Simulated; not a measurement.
# Rh6Ce2B2, PBE: a self-consistent calculation at fixed positions

Program: an electronic-structure code (development build), plane waves with its own PAW datasets. The cell matches entry 1511032 of the Crystallography Open Database, at 1.044 times its volume per atom.

## Input

Lengths are in Å, energies in eV and positions fractional. Keys for the starting density, mixing and convergence are left out.

```yaml
crystal:
  lattice:
    - [4.23704733, 0.0, 4.23704733]
    - [0.0, 4.23704733, 0.0]
    - [4.23704733, 0.0, -4.23704733]
  atoms:
    - { symbol: Rh, position: [0.25, 0.5, 0.75], spin: 1.0 }
    - { symbol: Rh, position: [0.75, 0.5, 0.25], spin: 1.0 }
    - { symbol: Rh, position: [0.0, 0.0, 0.5], spin: 1.0 }
    - { symbol: Rh, position: [0.5, 0.0, 0.0], spin: 1.0 }
    - { symbol: Rh, position: [0.25, 0.5, 0.25], spin: 1.0 }
    - { symbol: Rh, position: [0.75, 0.5, 0.75], spin: 1.0 }
    - { symbol: Ce, position: [0.0, 0.0, 0.0], spin: 1.0 }
    - { symbol: Ce, position: [0.5, 0.0, 0.5], spin: 1.0 }
    - { symbol: B, position: [0.0, 0.5, 0.5] }
    - { symbol: B, position: [0.5, 0.5, 0.0] }
kpoints:
  mp_grid: { grid: [3, 4, 3], shift: [0.5, 0.0, 0.5] }
magnetization:
  spin_polarized: true
scf:
  occupations: { method: fermi_dirac, width: 0.0561 }
hamiltonian:
  pseudopotentials: { kind: paw }
  xc: pbe
basis:
  ecutwfc: 420
```

## Result

- Free energy: -51887.9489 eV per cell, -5188.7949 eV per atom (its zero depends on the PAW datasets)
- Energy extrapolated to zero smearing: -51887.9060 eV per cell
- Valence electrons: 132
- k-points at the start of the run: 9
- Spin: collinear
- Total spin moment of the cell: about 0.2 μB

Electrons near each atom are the smooth valence density's integral over a sphere (radii in Å: Rh 1.40, Ce 1.40, B 1.15). The spheres may overlap, only waves up to 11 Å⁻¹ are summed, and the values aren't ionic charges. The spin moments are the program's own, from other spheres that don't overlap.

| Atom | Electrons | Spin moment, μB |
|---|---|---|
| Rh 1 | 16.45 | -0.01 |
| Rh 2 | 16.45 | -0.01 |
| Rh 3 | 16.45 | -0.02 |
| Rh 4 | 16.45 | -0.02 |
| Rh 5 | 16.45 | -0.01 |
| Rh 6 | 16.45 | -0.01 |
| Ce 7 | 9.42 | 0.16 |
| Ce 8 | 9.42 | 0.16 |
| B 9 | 3.30 | 0.00 |
| B 10 | 3.30 | 0.00 |

Long-wave Fourier components of the smooth valence density, as its integral over the cell times exp(-iG·r), in electrons:

| h k l | d, Å | Re | Im |
|---|---|---|---|
| 0 1 0 | 4.237 | -16.4 | 0.00 |
| 1 0 1 | 4.237 | -16.3 | 0.00 |
| 1 0 -1 | 4.237 | -16.3 | 0.00 |
| 0 0 2 | 2.996 | -9.75 | 0.00 |
| 1 1 1 | 2.996 | -9.77 | 0.00 |
| 1 1 -1 | 2.996 | -9.77 | 0.00 |
| 1 -1 1 | 2.996 | -9.77 | 0.00 |
| 1 -1 -1 | 2.996 | -9.77 | 0.00 |
| 2 0 0 | 2.996 | -9.75 | 0.00 |
| 0 1 2 | 2.446 | 56.4 | 0.00 |
| 0 1 -2 | 2.446 | 56.4 | 0.00 |
| 2 1 0 | 2.446 | 56.4 | 0.00 |
| 2 -1 0 | 2.446 | 56.4 | 0.00 |
| 0 2 0 | 2.119 | 48.4 | 0.00 |

This state isn't known to be the ground state. An open f shell has many self-consistent states, and a run often ends in a higher one.
